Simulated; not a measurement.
# Bi4Nd2Au2, a composed functional: a self-consistent calculation at fixed positions

Program: an electronic-structure code (development build), plane waves with its own PAW datasets. The cell is a known structure type with other elements put in, then strained and with its atoms displaced. It was generated, and needn't be a real material.

## Input

Lengths are in Å, energies in eV and positions fractional. Keys for the starting density, mixing and convergence are left out.

```yaml
crystal:
  lattice:
    - [4.628054, 0.006365, -0.106317]
    - [0.006365, 4.64819, 0.025967]
    - [-0.228503, 0.05581, 9.711531]
  atoms:
    - { symbol: Bi, position: [0.263499, 0.235643, 0.813486] }
    - { symbol: Bi, position: [0.745414, 0.739189, 0.183335] }
    - { symbol: Nd, position: [0.75438, 0.732584, 0.762051] }
    - { symbol: Nd, position: [0.277116, 0.264332, 0.226098] }
    - { symbol: Bi, position: [0.736093, 0.238747, 0.516672] }
    - { symbol: Bi, position: [0.258732, 0.730763, 0.501071] }
    - { symbol: Au, position: [0.746201, 0.258168, 0.003493] }
    - { symbol: Au, position: [0.2725, 0.748902, 0.00234] }
kpoints:
  mp_grid: { grid: [4, 4, 2], shift: [0.5, 0.0, 0.5] }
magnetization:
  spin_polarized: false
scf:
  occupations: { method: fermi_dirac }
  lower_state_search: "off"
hamiltonian:
  pseudopotentials: { kind: paw }
  xc: { exchange: b88, correlation: lyp }
basis:
  ecutwfc: 420
```

## Result

- Free energy: -90755.4812 eV per cell, -11344.4352 eV per atom (its zero depends on the PAW datasets)
- Energy extrapolated to zero smearing: -90754.9699 eV per cell
- Valence electrons: 126
- k-points at the start of the run: 16
- Spin: not polarised

Electrons near each atom are the smooth valence density's integral over a sphere (radii in Å: Bi 1.40, Nd 1.40, Au 1.40). The spheres may overlap, only waves up to 11 Å⁻¹ are summed, and the values aren't ionic charges.

| Atom | Electrons |
|---|---|
| Bi 1 | 12.98 |
| Bi 2 | 13.01 |
| Nd 3 | 11.58 |
| Nd 4 | 11.57 |
| Bi 5 | 12.93 |
| Bi 6 | 12.92 |
| Au 7 | 17.95 |
| Au 8 | 17.96 |

Long-wave Fourier components of the smooth valence density, as its integral over the cell times exp(-iG·r), in electrons:

| h k l | d, Å | Re | Im |
|---|---|---|---|
| 0 0 1 | 9.703 | 22.3 | 1.12 |
| 0 0 2 | 4.852 | 18.7 | -5.47 |
| 0 1 0 | 4.648 | -3.18 | -0.02 |
| 1 0 0 | 4.624 | -6.78 | 0.32 |
| 1 0 -1 | 4.252 | -1.96 | -1.46 |
| 0 1 1 | 4.211 | 1.71 | 0.96 |
| 0 1 -1 | 4.173 | -2.61 | -1.92 |
| 1 0 1 | 4.101 | -1.14 | 0.92 |
| 1 0 -2 | 3.428 | -13.3 | -0.52 |
| 0 1 2 | 3.376 | 7.79 | 1.18 |
| 0 1 -2 | 3.337 | -7.50 | -0.81 |
| 1 1 0 | 3.283 | 10.9 | 0.32 |
| 1 -1 0 | 3.273 | -10.8 | -1.13 |
| 1 0 2 | 3.272 | 9.60 | 0.08 |

This state isn't known to be the ground state.
